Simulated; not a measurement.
# V4Mn4O16, PBE +U: a self-consistent calculation at fixed positions

Program: an electronic-structure code (development build), plane waves with its own PAW datasets. The cell is a known structure type with other elements put in, at an estimated volume. It was generated, and needn't be a real material.

## Input

Lengths are in Å, energies in eV and positions fractional. Keys for the starting density, mixing and convergence are left out.

```yaml
crystal:
  lattice:
    - [6.012459, 1.858414, 0.0]
    - [-6.012459, 5.575244, 0.0]
    - [1.952133, 0.0, -6.153915]
  atoms:
    - { symbol: V, position: [0.29205, 0.90265, 0.1998], spin: 2.0 }
    - { symbol: V, position: [0.79205, 0.40265, 0.1998], spin: 2.0 }
    - { symbol: V, position: [0.20795, 0.59735, 0.8002], spin: 2.0 }
    - { symbol: V, position: [0.70795, 0.09735, 0.8002], spin: 2.0 }
    - { symbol: Mn, position: [0.1539, 0.9487, 0.7678], spin: 4.5 }
    - { symbol: Mn, position: [0.6539, 0.4487, 0.7678], spin: 4.5 }
    - { symbol: Mn, position: [0.3461, 0.5513, 0.2322], spin: 4.5 }
    - { symbol: Mn, position: [0.8461, 0.0513, 0.2322], spin: 4.5 }
    - { symbol: O, position: [0.3945, 0.8685, 0.857] }
    - { symbol: O, position: [0.8945, 0.3685, 0.857] }
    - { symbol: O, position: [0.1055, 0.6315, 0.143] }
    - { symbol: O, position: [0.6055, 0.1315, 0.143] }
    - { symbol: O, position: [0.04, 0.32, 0.202] }
    - { symbol: O, position: [0.54, 0.82, 0.202] }
    - { symbol: O, position: [0.46, 0.18, 0.798] }
    - { symbol: O, position: [0.96, 0.68, 0.798] }
    - { symbol: O, position: [0.0885, 0.9705, 0.133] }
    - { symbol: O, position: [0.5885, 0.4705, 0.133] }
    - { symbol: O, position: [0.4115, 0.5295, 0.867] }
    - { symbol: O, position: [0.9115, 0.0295, 0.867] }
    - { symbol: O, position: [0.2055, 0.9315, 0.488] }
    - { symbol: O, position: [0.7055, 0.4315, 0.488] }
    - { symbol: O, position: [0.2945, 0.5685, 0.512] }
    - { symbol: O, position: [0.7945, 0.0685, 0.512] }
kpoints:
  mp_grid: { grid: [4, 3, 3], shift: [0.5, 0.5, 0.0] }
magnetization:
  spin_polarized: true
scf:
  occupations: { method: fermi_dirac, width: 0.0158 }
hamiltonian:
  pseudopotentials: { kind: paw }
  xc: pbe
  hubbard:
    sites:
      - { species: Mn, l: d, u_eff: 6.23 }
      - { species: V, l: d, u_eff: 6.76 }
    projectors: all-electron-ortho-atomic
basis:
  ecutwfc: 420
```

## Result

- Free energy: -36290.0621 eV per cell, -1512.0859 eV per atom (its zero depends on the PAW datasets)
- Energy extrapolated to zero smearing: -36290.0605 eV per cell
- Valence electrons: 208
- k-points at the start of the run: 18
- Spin: collinear

Electrons near each atom are the smooth valence density's integral over a sphere (radii in Å: V 1.40, Mn 1.40, O 0.95). The spheres may overlap, only waves up to 11 Å⁻¹ are summed, and the values aren't ionic charges. The spin moments are the program's own, from other spheres that don't overlap.

| Atom | Electrons | Spin moment, μB |
|---|---|---|
| V 1 | 13.49 | 0.87 |
| V 2 | 13.49 | 0.87 |
| V 3 | 13.49 | 0.87 |
| V 4 | 13.49 | 0.87 |
| Mn 5 | 15.49 | 3.06 |
| Mn 6 | 15.49 | 3.06 |
| Mn 7 | 15.49 | 3.06 |
| Mn 8 | 15.49 | 3.06 |
| O 9 | 5.79 | -0.15 |
| O 10 | 5.79 | -0.15 |
| O 11 | 5.79 | -0.15 |
| O 12 | 5.79 | -0.15 |
| O 13 | 5.71 | -0.25 |
| O 14 | 5.71 | -0.25 |
| O 15 | 5.71 | -0.25 |
| O 16 | 5.71 | -0.25 |
| O 17 | 5.73 | -0.27 |
| O 18 | 5.73 | -0.27 |
| O 19 | 5.73 | -0.27 |
| O 20 | 5.73 | -0.27 |
| O 21 | 5.77 | -0.26 |
| O 22 | 5.77 | -0.26 |
| O 23 | 5.77 | -0.26 |
| O 24 | 5.77 | -0.26 |

Long-wave Fourier components of the smooth valence density, as its integral over the cell times exp(-iG·r), in electrons:

| h k l | d, Å | Re | Im |
|---|---|---|---|
| 0 0 1 | 6.154 | 33.2 | 0.00 |
| 1 -1 0 | 5.731 | -32.3 | 0.00 |
| 1 -1 1 | 5.019 | 18.9 | 0.00 |
| 1 -1 -1 | 3.676 | -33.2 | 0.00 |
| 0 2 0 | 3.536 | 64.3 | 0.00 |
| 1 1 0 | 3.536 | 64.4 | 0.00 |
| 0 2 -1 | 3.197 | -8.20 | 0.00 |
| 1 1 1 | 3.197 | -8.03 | 0.00 |
| 1 -1 2 | 3.135 | 6.20 | 0.00 |
| 0 0 2 | 3.077 | -69.4 | 0.00 |
| 2 -2 1 | 2.963 | 58.2 | 0.00 |
| 0 2 1 | 2.949 | 11.8 | 0.00 |
| 1 1 -1 | 2.949 | 11.8 | 0.00 |
| 2 -2 0 | 2.865 | -42.6 | 0.00 |

This state isn't known to be the ground state.
